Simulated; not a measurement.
# PrN, a composed functional: a self-consistent calculation at fixed positions

Program: an electronic-structure code (development build), plane waves with its own PAW datasets. The cell is a known structure type with other elements put in, at an estimated volume. It was generated, and needn't be a real material.

## Input

Lengths are in Å, energies in eV and positions fractional. Keys for the starting density, mixing and convergence are left out.

```yaml
crystal:
  lattice:
    - [0.0, 2.612354, 2.612354]
    - [2.612354, 0.0, 2.612354]
    - [2.612354, 2.612354, 0.0]
  atoms:
    - { symbol: Pr, position: [0.0, 0.0, 0.0] }
    - { symbol: "N", position: [0.5, 0.5, 0.5] }
kpoints:
  mp_grid: { grid: [4, 4, 4], shift: [0, 0, 0] }
magnetization:
  spin_polarized: false
scf:
  occupations: { method: fermi_dirac, width: 0.0406 }
hamiltonian:
  pseudopotentials: { kind: paw }
  xc:
    exchange: pbe
    correlation: pbe
    exx: { coeff: 0.475, omega: 0.127 }
basis:
  ecutwfc: 420
```

## Result

The hybrid ran on the mesh above. Its free energy and density were then corrected to a 6×6×6 mesh, by adding the change that a PBE run showed between the two meshes.

- Free energy: -7326.1483 eV per cell, -3663.0742 eV per atom (its zero depends on the PAW datasets)
- Valence electrons: 18
- k-points at the start of the run: 8
- Spin: not polarised

Electrons near each atom are the smooth valence density's integral over a sphere (radii in Å: Pr 1.40, N 1.02). The spheres may overlap, only waves up to 11 Å⁻¹ are summed, and the values aren't ionic charges.

| Atom | Electrons |
|---|---|
| Pr 1 | 10.33 |
| N 2 | 4.80 |

Long-wave Fourier components of the smooth valence density, as its integral over the cell times exp(-iG·r), in electrons:

| h k l | d, Å | Re | Im |
|---|---|---|---|
| 0 0 1 | 3.017 | 2.04 | 0.00 |
| 0 1 0 | 3.017 | 2.04 | 0.00 |
| 1 0 0 | 3.017 | 2.04 | 0.00 |
| 1 1 1 | 3.017 | 2.04 | 0.00 |
| 0 1 1 | 2.612 | 7.60 | 0.00 |
| 1 0 1 | 2.612 | 7.60 | 0.00 |
| 1 1 0 | 2.612 | 7.60 | 0.00 |
| 0 1 -1 | 1.847 | 3.50 | 0.00 |
| 1 0 -1 | 1.847 | 3.50 | 0.00 |
| 1 1 2 | 1.847 | 3.50 | 0.00 |
| 1 2 1 | 1.847 | 3.50 | 0.00 |
| 1 -1 0 | 1.847 | 3.50 | 0.00 |
| 2 1 1 | 1.847 | 3.50 | 0.00 |
| 0 1 2 | 1.575 | -0.27 | 0.00 |

A later search on this cell and these settings reached a state 142 meV per atom lower, so the state above isn't the ground state.
